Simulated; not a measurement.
# Ni2F4, r2SCAN0: a self-consistent calculation at fixed positions

Program: an electronic-structure code (development build), plane waves with its own PAW datasets. The cell is a known structure type with other elements put in, at an estimated volume. It was generated, and needn't be a real material.

## Input

Lengths are in Å, energies in eV and positions fractional. Keys for the starting density, mixing and convergence are left out.

```yaml
crystal:
  lattice:
    - [4.79275588, 0.0, 0.0]
    - [0.0, 4.79275588, 0.0]
    - [0.0, 0.0, 3.25512869]
  atoms:
    - { symbol: Ni, position: [0.0, 0.0, 0.0], spin: 2.0 }
    - { symbol: Ni, position: [0.5, 0.5, 0.5], spin: -2.0 }
    - { symbol: F, position: [0.305, 0.305, 0.0] }
    - { symbol: F, position: [0.195, 0.805, 0.5] }
    - { symbol: F, position: [0.695, 0.695, 0.0] }
    - { symbol: F, position: [0.805, 0.195, 0.5] }
kpoints:
  mp_grid: { grid: [2, 2, 3], shift: [0, 0, 0] }
magnetization:
  spin_polarized: true
scf:
  occupations: { method: fermi_dirac }
hamiltonian:
  pseudopotentials: { kind: paw }
  xc: r2scan0
basis:
  ecutwfc: 500
```

## Result

The hybrid ran on the mesh above. Its free energy and density were then corrected to a 4×4×6 mesh, by adding the change that an r2SCAN run showed between the two meshes.

- Free energy: -14926.8430 eV per cell, -2487.8072 eV per atom (its zero depends on the PAW datasets)
- Valence electrons: 64
- k-points at the start of the run: 6
- Spin: collinear
- Total spin moment of the cell: about 0.0 μB

Electrons near each atom are the smooth valence density's integral over a sphere (radii in Å: Ni 1.38, F 0.96). The spheres may overlap, only waves up to 11 Å⁻¹ are summed, and the values aren't ionic charges. The spin moments are the program's own, from other spheres that don't overlap.

| Atom | Electrons | Spin moment, μB |
|---|---|---|
| Ni 1 | 17.09 | 1.81 |
| Ni 2 | 17.09 | -1.81 |
| F 3 | 6.77 | -0.02 |
| F 4 | 6.77 | 0.02 |
| F 5 | 6.77 | -0.02 |
| F 6 | 6.77 | 0.02 |

Long-wave Fourier components of the smooth valence density, as its integral over the cell times exp(-iG·r), in electrons:

| h k l | d, Å | Re | Im |
|---|---|---|---|
| 1 1 0 | 3.389 | 30.7 | 0.00 |
| 1 -1 0 | 3.389 | 30.7 | 0.00 |
| 0 1 1 | 2.693 | 18.4 | 0.00 |
| 0 1 -1 | 2.693 | 18.4 | 0.00 |
| 1 0 1 | 2.693 | 18.4 | 0.00 |
| 1 0 -1 | 2.693 | 18.4 | 0.00 |
| 0 2 0 | 2.396 | 9.24 | 0.00 |
| 2 0 0 | 2.396 | 9.24 | 0.00 |
| 1 1 1 | 2.348 | -16.6 | 0.00 |
| 1 1 -1 | 2.348 | -16.6 | 0.00 |
| 1 -1 1 | 2.348 | 16.6 | 0.00 |
| 1 -1 -1 | 2.348 | 16.6 | 0.00 |
| 1 2 0 | 2.143 | 10.3 | 0.00 |
| 1 -2 0 | 2.143 | -10.3 | 0.00 |

This state isn't known to be the ground state.
